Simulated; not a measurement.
# Nb2S8Ag2Rb4, PBE: a self-consistent calculation at fixed positions

Program: an electronic-structure code (development build), plane waves with its own PAW datasets. The cell is a slab in vacuum. It was generated, and needn't be a real material.

## Input

Lengths are in Å, energies in eV and positions fractional. Keys for the starting density, mixing and convergence are left out.

```yaml
crystal:
  lattice:
    - [14.51315, 0.0, 0.0]
    - [-1.800015, -7.077323, 0.0]
    - [0.0, 0.0, 14.816585]
  atoms:
    - { symbol: Nb, position: [0.775805, 0.229964, 0.035629] }
    - { symbol: Nb, position: [0.330058, 0.672021, 0.115263] }
    - { symbol: S, position: [0.725161, 0.964874, 0.122282] }
    - { symbol: S, position: [0.673593, 0.416329, 0.048143] }
    - { symbol: S, position: [0.922617, 0.393175, 0.08127] }
    - { symbol: S, position: [0.002376, 0.908786, 0.187459] }
    - { symbol: S, position: [0.378731, 0.935711, 0.02879] }
    - { symbol: S, position: [0.433794, 0.480415, 0.097155] }
    - { symbol: S, position: [0.186517, 0.504899, 0.065357] }
    - { symbol: S, position: [0.320343, 0.766477, 0.257947] }
    - { symbol: Ag, position: [0.882986, 0.118694, 0.18386] }
    - { symbol: Ag, position: [0.435251, 0.560967, 0.260831] }
    - { symbol: Rb, position: [0.789434, 0.580475, 0.245107] }
    - { symbol: Rb, position: [0.082134, 0.54987, 0.272603] }
    - { symbol: Rb, position: [0.532629, 0.100736, 0.197679] }
    - { symbol: Rb, position: [0.236166, 0.123062, 0.171632] }
kpoints:
  mp_grid: { grid: [2, 3, 1], shift: [0.0, 0.0, 0.0] }
magnetization:
  spin_polarized: false
scf:
  occupations: { method: fermi_dirac }
  lower_state_search: "off"
hamiltonian:
  pseudopotentials: { kind: paw }
  xc: pbe
basis:
  ecutwfc: 420
```

## Result

- Free energy: -44580.0048 eV per cell, -2786.2503 eV per atom (its zero depends on the PAW datasets)
- Energy extrapolated to zero smearing: -44579.8966 eV per cell
- Valence electrons: 148
- k-points at the start of the run: 4
- Spin: not polarised

Electrons near each atom are the smooth valence density's integral over a sphere (radii in Å: Nb 1.40, S 1.32, Ag 1.40, Rb 1.40). The spheres may overlap, only waves up to 11 Å⁻¹ are summed, and the values aren't ionic charges.

| Atom | Electrons |
|---|---|
| Nb 1 | 11.50 |
| Nb 2 | 11.74 |
| S 3 | 5.37 |
| S 4 | 5.30 |
| S 5 | 5.34 |
| S 6 | 5.10 |
| S 7 | 5.31 |
| S 8 | 5.32 |
| S 9 | 5.31 |
| S 10 | 5.46 |
| Ag 11 | 18.07 |
| Ag 12 | 18.00 |
| Rb 13 | 7.43 |
| Rb 14 | 7.44 |
| Rb 15 | 7.44 |
| Rb 16 | 7.45 |

Long-wave Fourier components of the smooth valence density, as its integral over the cell times exp(-iG·r), in electrons:

| h k l | d, Å | Re | Im |
|---|---|---|---|
| 0 0 1 | 14.817 | 67.2 | -106 |
| 1 0 0 | 14.065 | -7.71 | -0.08 |
| 1 0 1 | 10.201 | -6.49 | 11.7 |
| 1 0 -1 | 10.201 | 2.83 | 2.95 |
| 0 0 2 | 7.408 | -34.0 | -63.8 |
| 0 1 0 | 7.077 | -13.4 | -4.87 |
| 1 -1 0 | 7.059 | -17.1 | 32.8 |
| 2 0 0 | 7.033 | -8.87 | 43.8 |
| 1 0 2 | 6.555 | 5.05 | 6.37 |
| 1 0 -2 | 6.555 | -4.30 | 12.3 |
| 0 1 1 | 6.386 | 5.05 | -4.76 |
| 0 1 -1 | 6.386 | -1.39 | -23.8 |
| 1 -1 1 | 6.373 | 7.62 | 15.6 |
| 1 -1 -1 | 6.373 | -44.3 | 12.8 |

This state isn't known to be the ground state.
